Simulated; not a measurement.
# LaTe6Ba2Ru, a composed functional: a self-consistent calculation at fixed positions

Program: an electronic-structure code (development build), plane waves with its own PAW datasets. The cell is a known structure type with other elements put in, then strained and with its atoms displaced. It was generated, and needn't be a real material.

## Input

Lengths are in Å, energies in eV and positions fractional. Keys for the starting density, mixing and convergence are left out.

```yaml
crystal:
  lattice:
    - [3.803506, 3.767235, 5.484262]
    - [3.742703, -3.645529, 5.461381]
    - [7.560027, 0.064469, 0.033627]
  atoms:
    - { symbol: La, position: [0.511739, 0.505013, 0.993144] }
    - { symbol: Te, position: [0.192871, 0.751627, 0.296907] }
    - { symbol: Te, position: [0.774025, 0.259549, 0.709173] }
    - { symbol: Te, position: [0.782814, 0.23747, 0.232781] }
    - { symbol: Te, position: [0.209622, 0.751484, 0.743653] }
    - { symbol: Ba, position: [0.792382, 0.708376, 0.240822] }
    - { symbol: Ba, position: [0.244363, 0.273771, 0.728888] }
    - { symbol: Ru, position: [0.994841, 0.007125, 0.486976] }
    - { symbol: Te, position: [0.257429, 0.201657, 0.278582] }
    - { symbol: Te, position: [0.720265, 0.839741, 0.716897] }
kpoints:
  mp_grid: { grid: [2, 2, 2], shift: [0, 0, 0] }
magnetization:
  spin_polarized: false
scf:
  occupations: { method: fermi_dirac }
hamiltonian:
  pseudopotentials: { kind: paw }
  xc:
    exchange: hjs_pbesol
    correlation: pbesol
    exx: { coeff: 0.219, omega: 0.201 }
basis:
  ecutwfc: 420
```

## Result

The hybrid ran on the mesh above. Its free energy and density were then corrected to a 3×3×3 mesh, by adding the change that a PBEsol run showed between the two meshes.

- Free energy: -65344.5839 eV per cell, -6534.4584 eV per atom (its zero depends on the PAW datasets)
- Valence electrons: 143
- k-points at the start of the run: 8
- Spin: not polarised

Electrons near each atom are the smooth valence density's integral over a sphere (radii in Å: La 1.40, Te 1.40, Ba 1.40, Ru 1.40). The spheres may overlap, only waves up to 11 Å⁻¹ are summed, and the values aren't ionic charges.

| Atom | Electrons |
|---|---|
| La 1 | 8.45 |
| Te 2 | 14.37 |
| Te 3 | 14.30 |
| Te 4 | 14.34 |
| Te 5 | 14.25 |
| Ba 6 | 7.32 |
| Ba 7 | 7.32 |
| Ru 8 | 15.93 |
| Te 9 | 14.24 |
| Te 10 | 14.30 |

Long-wave Fourier components of the smooth valence density, as its integral over the cell times exp(-iG·r), in electrons:

| h k l | d, Å | Re | Im |
|---|---|---|---|
| 1 1 1 | 6.223 | -13.4 | -1.89 |
| 0 0 1 | 6.205 | -18.1 | -0.70 |
| 1 0 0 | 6.155 | 17.9 | 1.45 |
| 0 1 0 | 6.108 | 14.7 | -1.99 |
| 1 1 0 | 5.456 | 34.2 | 4.65 |
| 1 0 1 | 5.337 | -33.6 | -3.39 |
| 0 1 1 | 5.249 | -34.2 | 0.12 |
| 2 1 1 | 3.831 | -5.01 | 0.88 |
| 0 1 -1 | 3.800 | -7.31 | -0.93 |
| 1 0 -1 | 3.789 | -6.42 | 8.01 |
| 1 1 2 | 3.780 | 5.39 | -3.04 |
| 1 2 1 | 3.776 | -7.16 | -7.33 |
| 1 -1 0 | 3.706 | 1.12 | 0.07 |
| 2 2 1 | 3.281 | 2.21 | -2.88 |

This state isn't known to be the ground state.
